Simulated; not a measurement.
# Yb3Au6Sn4, PBE: a self-consistent calculation at fixed positions

Program: an electronic-structure code (development build), plane waves with its own PAW datasets. The cell is a crystal's, with a point defect. It was generated, and needn't be a real material.

## Input

Lengths are in Å, energies in eV and positions fractional. Keys for the starting density, mixing and convergence are left out.

```yaml
crystal:
  lattice:
    - [4.756833, -0.004657, -0.007044]
    - [-2.382449, 4.05641, -0.016057]
    - [-2.402853, 1.279572, 15.25139]
  atoms:
    - { symbol: Yb, position: [0.391681, 0.593698, 0.274142] }
    - { symbol: Yb, position: [0.652113, 0.49876, 0.740128] }
    - { symbol: Yb, position: [0.008256, 0.002859, 0.004891] }
    - { symbol: Au, position: [0.036605, 0.906802, 0.183592] }
    - { symbol: Au, position: [0.937579, 0.099308, 0.814439] }
    - { symbol: Au, position: [0.224996, 0.806616, 0.60687] }
    - { symbol: Au, position: [0.816981, 0.253871, 0.392776] }
    - { symbol: Au, position: [0.396272, 0.678887, 0.071465] }
    - { symbol: Au, position: [0.617982, 0.370593, 0.933544] }
    - { symbol: Sn, position: [0.109318, 0.835991, 0.384013] }
    - { symbol: Sn, position: [0.881535, 0.143757, 0.619466] }
    - { symbol: Sn, position: [0.271687, 0.658055, 0.876587] }
    - { symbol: Sn, position: [0.673511, 0.281261, 0.124873] }
kpoints:
  mp_grid: { grid: [5, 5, 2], shift: [0.5, 0.0, 0.0] }
magnetization:
  spin_polarized: false
scf:
  occupations: { method: fermi_dirac }
  lower_state_search: "off"
hamiltonian:
  pseudopotentials: { kind: paw }
  xc: pbe
basis:
  ecutwfc: 420
```

## Result

- Free energy: -144382.1824 eV per cell, -11106.3217 eV per atom (its zero depends on the PAW datasets)
- Energy extrapolated to zero smearing: -144381.9636 eV per cell
- Valence electrons: 242
- k-points at the start of the run: 26
- Spin: not polarised

Electrons near each atom are the smooth valence density's integral over a sphere (radii in Å: Yb 1.40, Au 1.40, Sn 1.40). The spheres may overlap, only waves up to 11 Å⁻¹ are summed, and the values aren't ionic charges.

| Atom | Electrons |
|---|---|
| Yb 1 | 22.05 |
| Yb 2 | 22.10 |
| Yb 3 | 22.31 |
| Au 4 | 18.01 |
| Au 5 | 18.06 |
| Au 6 | 17.84 |
| Au 7 | 17.95 |
| Au 8 | 18.04 |
| Au 9 | 18.04 |
| Sn 10 | 12.44 |
| Sn 11 | 12.29 |
| Sn 12 | 12.45 |
| Sn 13 | 12.39 |

Long-wave Fourier components of the smooth valence density, as its integral over the cell times exp(-iG·r), in electrons:

| h k l | d, Å | Re | Im |
|---|---|---|---|
| 0 0 1 | 15.254 | 37.3 | -0.84 |
| 0 0 2 | 7.627 | -11.8 | 1.49 |
| 0 0 3 | 5.085 | 23.4 | -4.77 |
| 1 -1 -1 | 4.089 | 23.2 | -5.95 |
| 1 0 0 | 4.080 | 15.9 | 4.09 |
| 1 -1 0 | 4.043 | 6.69 | 2.17 |
| 0 1 0 | 4.042 | 0.39 | 10.6 |
| 1 0 -1 | 4.040 | 12.7 | -1.51 |
| 0 1 1 | 3.985 | 16.3 | -4.56 |
| 1 -1 -2 | 3.862 | -8.80 | -3.96 |
| 1 0 1 | 3.850 | -29.9 | 4.50 |
| 0 1 -1 | 3.833 | -15.6 | 2.88 |
| 0 0 4 | 3.813 | -18.4 | -7.04 |
| 1 0 -2 | 3.752 | 23.3 | -9.13 |

This state isn't known to be the ground state.
